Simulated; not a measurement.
# Y2Os4Si4, a composed functional: a self-consistent calculation at fixed positions

Program: an electronic-structure code (development build), plane waves with its own PAW datasets. The cell is strained, with displaced atoms. It was generated, and needn't be a real material.

## Input

Lengths are in Å, energies in eV and positions fractional. Keys for the starting density, mixing and convergence are left out.

```yaml
crystal:
  lattice:
    - [-2.219315, 6.135927, 4.801265]
    - [4.289224, -0.053936, 0.005291]
    - [2.111444, 2.087462, -4.901262]
  atoms:
    - { symbol: "Y", position: [0.019418, 0.055891, 0.977568] }
    - { symbol: "Y", position: [0.512526, 0.018497, 0.515398] }
    - { symbol: Os, position: [0.358662, 0.2277, 0.904229] }
    - { symbol: Os, position: [0.882702, 0.180852, 0.41151] }
    - { symbol: Os, position: [0.134908, 0.764797, 0.647032] }
    - { symbol: Os, position: [0.595965, 0.744909, 0.099347] }
    - { symbol: Si, position: [0.212777, 0.361586, 0.478916] }
    - { symbol: Si, position: [0.679809, 0.341745, 0.987392] }
    - { symbol: Si, position: [0.320947, 0.623401, 0.080953] }
    - { symbol: Si, position: [0.808554, 0.66638, 0.516671] }
kpoints:
  mp_grid: { grid: [3, 5, 4], shift: [0.5, 0.5, 0.5] }
magnetization:
  spin_polarized: false
scf:
  occupations: { method: fermi_dirac }
  lower_state_search: "off"
hamiltonian:
  pseudopotentials: { kind: paw }
  xc: { exchange: pbe, correlation: lyp }
basis:
  ecutwfc: 420
```

## Result

- Free energy: -55727.7154 eV per cell, -5572.7715 eV per atom (its zero depends on the PAW datasets)
- Energy extrapolated to zero smearing: -55727.6351 eV per cell
- Valence electrons: 102
- k-points at the start of the run: 30
- Spin: not polarised

Electrons near each atom are the smooth valence density's integral over a sphere (radii in Å: Y 1.40, Os 1.40, Si 1.40). The spheres may overlap, only waves up to 11 Å⁻¹ are summed, and the values aren't ionic charges.

| Atom | Electrons |
|---|---|
| Y 1 | 8.93 |
| Y 2 | 8.88 |
| Os 3 | 15.34 |
| Os 4 | 15.31 |
| Os 5 | 15.14 |
| Os 6 | 15.39 |
| Si 7 | 4.10 |
| Si 8 | 3.99 |
| Si 9 | 4.57 |
| Si 10 | 4.45 |

Long-wave Fourier components of the smooth valence density, as its integral over the cell times exp(-iG·r), in electrons:

| h k l | d, Å | Re | Im |
|---|---|---|---|
| 1 0 0 | 7.510 | -1.69 | -4.72 |
| 0 0 1 | 5.161 | 2.06 | 4.13 |
| 1 0 -1 | 4.878 | -36.6 | -9.27 |
| 0 1 0 | 3.929 | 15.7 | -2.11 |
| 1 -1 -1 | 3.923 | 5.22 | 1.57 |
| 1 0 1 | 3.821 | 3.67 | -0.87 |
| 1 -1 0 | 3.780 | 3.82 | 4.89 |
| 2 0 0 | 3.755 | 8.94 | -1.69 |
| 0 1 1 | 3.701 | -4.67 | 1.31 |
| 2 0 -1 | 3.493 | -1.31 | -0.06 |
| 2 -1 -1 | 3.289 | -3.27 | -4.30 |
| 1 1 0 | 3.244 | 2.86 | -2.02 |
| 2 -1 0 | 3.006 | -20.1 | 1.32 |
| 1 1 1 | 2.930 | -20.8 | -6.43 |

This state isn't known to be the ground state.
